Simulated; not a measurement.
# Dy2Pd2K2O6, PBE: a self-consistent calculation at fixed positions

Program: an electronic-structure code (development build), plane waves with its own PAW datasets. The cell is a known structure type with other elements put in, then strained and with its atoms displaced. It was generated, and needn't be a real material.

## Input

Lengths are in Å, energies in eV and positions fractional. Keys for the starting density, mixing and convergence are left out.

```yaml
crystal:
  lattice:
    - [-0.000225, 3.852077, -6.0e-06]
    - [6.413561, -1.926413, -0.000428]
    - [1.797232, -9.4e-05, -6.984865]
  atoms:
    - { symbol: Dy, position: [0.701109, 0.314943, 0.942894] }
    - { symbol: Dy, position: [0.387609, 0.716911, 0.063888] }
    - { symbol: Pd, position: [0.021184, 0.016342, 0.229426] }
    - { symbol: Pd, position: [0.957121, 0.976075, 0.796644] }
    - { symbol: K, position: [0.320856, 0.736753, 0.555386] }
    - { symbol: K, position: [0.63217, 0.290118, 0.456235] }
    - { symbol: O, position: [0.842743, 0.65609, 0.840794] }
    - { symbol: O, position: [0.193499, 0.325213, 0.088049] }
    - { symbol: O, position: [0.504391, 0.970773, 0.841297] }
    - { symbol: O, position: [0.508234, 0.016128, 0.195373] }
    - { symbol: O, position: [0.112462, 0.301453, 0.734775] }
    - { symbol: O, position: [0.84757, 0.714695, 0.292653] }
kpoints:
  mp_grid: { grid: [5, 3, 3], shift: [0.5, 0.0, 0.5] }
magnetization:
  spin_polarized: false
scf:
  occupations: { method: fermi_dirac }
  lower_state_search: "off"
hamiltonian:
  pseudopotentials: { kind: paw }
  xc: pbe
basis:
  ecutwfc: 420
```

## Result

- Free energy: -41633.8892 eV per cell, -3469.4908 eV per atom (its zero depends on the PAW datasets)
- Energy extrapolated to zero smearing: -41633.1612 eV per cell
- Valence electrons: 130
- k-points at the start of the run: 23
- Spin: not polarised

Electrons near each atom are the smooth valence density's integral over a sphere (radii in Å: Dy 1.40, Pd 1.40, K 1.40, O 0.95). The spheres may overlap, only waves up to 11 Å⁻¹ are summed, and the values aren't ionic charges.

| Atom | Electrons |
|---|---|
| Dy 1 | 18.22 |
| Dy 2 | 18.17 |
| Pd 3 | 18.10 |
| Pd 4 | 18.07 |
| K 5 | 7.94 |
| K 6 | 7.89 |
| O 7 | 5.68 |
| O 8 | 5.73 |
| O 9 | 5.91 |
| O 10 | 5.79 |
| O 11 | 5.62 |
| O 12 | 5.68 |

Long-wave Fourier components of the smooth valence density, as its integral over the cell times exp(-iG·r), in electrons:

| h k l | d, Å | Re | Im |
|---|---|---|---|
| 0 0 1 | 6.985 | 36.2 | 0.71 |
| 0 1 0 | 6.211 | 21.1 | 2.36 |
| 0 1 1 | 5.351 | 7.08 | -5.08 |
| 0 1 -1 | 4.155 | -5.33 | 2.43 |
| 1 -1 0 | 3.679 | 1.10 | 3.24 |
| 1 0 0 | 3.679 | 5.37 | 5.88 |
| 0 0 2 | 3.492 | -8.12 | 5.25 |
| 0 1 2 | 3.431 | -22.1 | -1.68 |
| 1 -1 -1 | 3.359 | -4.82 | 9.77 |
| 1 0 1 | 3.359 | -13.7 | 8.18 |
| 1 -1 1 | 3.160 | -3.96 | 3.10 |
| 1 0 -1 | 3.160 | 3.54 | -1.63 |
| 0 2 1 | 3.143 | -14.9 | 4.93 |
| 0 2 0 | 3.106 | -11.1 | 7.91 |

This state isn't known to be the ground state.
